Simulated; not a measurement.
# FeAlF5, PBE +U: a self-consistent calculation at fixed positions

Program: an electronic-structure code (development build), plane waves with its own PAW datasets. The cell is strained, with displaced atoms. It was generated, and needn't be a real material.

## Input

Lengths are in Å, energies in eV and positions fractional. Keys for the starting density, mixing and convergence are left out.

```yaml
crystal:
  lattice:
    - [0.003486, 0.007643, 3.605535]
    - [3.775621, -3.117022, 1.799743]
    - [3.768985, 3.113249, -1.792464]
  atoms:
    - { symbol: Fe, position: [0.991872, 0.010191, 0.007938] }
    - { symbol: Al, position: [0.980679, 0.508449, 0.486084] }
    - { symbol: F, position: [0.991218, 0.732824, 0.745004] }
    - { symbol: F, position: [0.987694, 0.236991, 0.261954] }
    - { symbol: F, position: [0.488998, 0.509168, 0.480343] }
    - { symbol: F, position: [0.703301, 0.791176, 0.197444] }
    - { symbol: F, position: [0.304802, 0.210791, 0.793201] }
kpoints:
  mp_grid: { grid: [6, 4, 4], shift: [0.5, 0.5, 0.0] }
magnetization:
  spin_polarized: true
scf:
  occupations: { method: fermi_dirac }
hamiltonian:
  pseudopotentials: { kind: paw }
  xc: pbe
  hubbard:
    projectors: atomic
    sites: [{ species: Fe, l: d, u: 4.59, j: 0.84 }]
basis:
  ecutwfc: 420
```

## Result

- Free energy: -9064.7240 eV per cell, -1294.9606 eV per atom (its zero depends on the PAW datasets)
- Energy extrapolated to zero smearing: -9064.7240 eV per cell
- Valence electrons: 54
- k-points at the start of the run: 48
- Spin: collinear
- Total spin moment of the cell: about 4.0 μB

Electrons near each atom are the smooth valence density's integral over a sphere (radii in Å: Fe 1.40, Al 1.40, F 0.96). The spheres may overlap, only waves up to 11 Å⁻¹ are summed, and the values aren't ionic charges. The spin moments are the program's own, from other spheres that don't overlap.

| Atom | Electrons | Spin moment, μB |
|---|---|---|
| Fe 1 | 15.38 | 3.25 |
| Al 2 | 4.33 | 0.00 |
| F 3 | 6.77 | 0.03 |
| F 4 | 6.81 | 0.06 |
| F 5 | 6.83 | 0.00 |
| F 6 | 6.78 | 0.03 |
| F 7 | 6.75 | 0.04 |

Eigenvalues of the Hubbard occupation matrices (spin up; spin down):

- Fe 1 3d: 0.99 1.00 1.00 1.00 1.00; 0.06 0.07 0.07 0.18 0.99

Long-wave Fourier components of the smooth valence density, as its integral over the cell times exp(-iG·r), in electrons:

| h k l | d, Å | Re | Im |
|---|---|---|---|
| 0 1 0 | 4.810 | 8.79 | -0.44 |
| 0 0 1 | 4.805 | 8.93 | -1.40 |
| 0 1 1 | 3.772 | 19.2 | -1.63 |
| 1 1 0 | 3.256 | 5.48 | 0.24 |
| 1 0 -1 | 3.251 | 4.69 | 1.40 |
| 1 0 0 | 3.127 | 14.0 | 1.09 |
| 0 1 -1 | 3.119 | 18.9 | 0.40 |
| 1 1 -1 | 3.116 | 14.7 | 3.26 |
| 1 1 1 | 2.409 | -7.61 | -2.58 |
| 1 -1 -1 | 2.406 | -6.96 | 1.86 |
| 0 2 0 | 2.405 | -3.12 | -3.54 |
| 1 2 0 | 2.405 | -5.79 | -2.91 |
| 0 0 2 | 2.402 | -2.82 | 0.14 |
| 1 0 -2 | 2.400 | -6.85 | 1.54 |

This state isn't known to be the ground state.
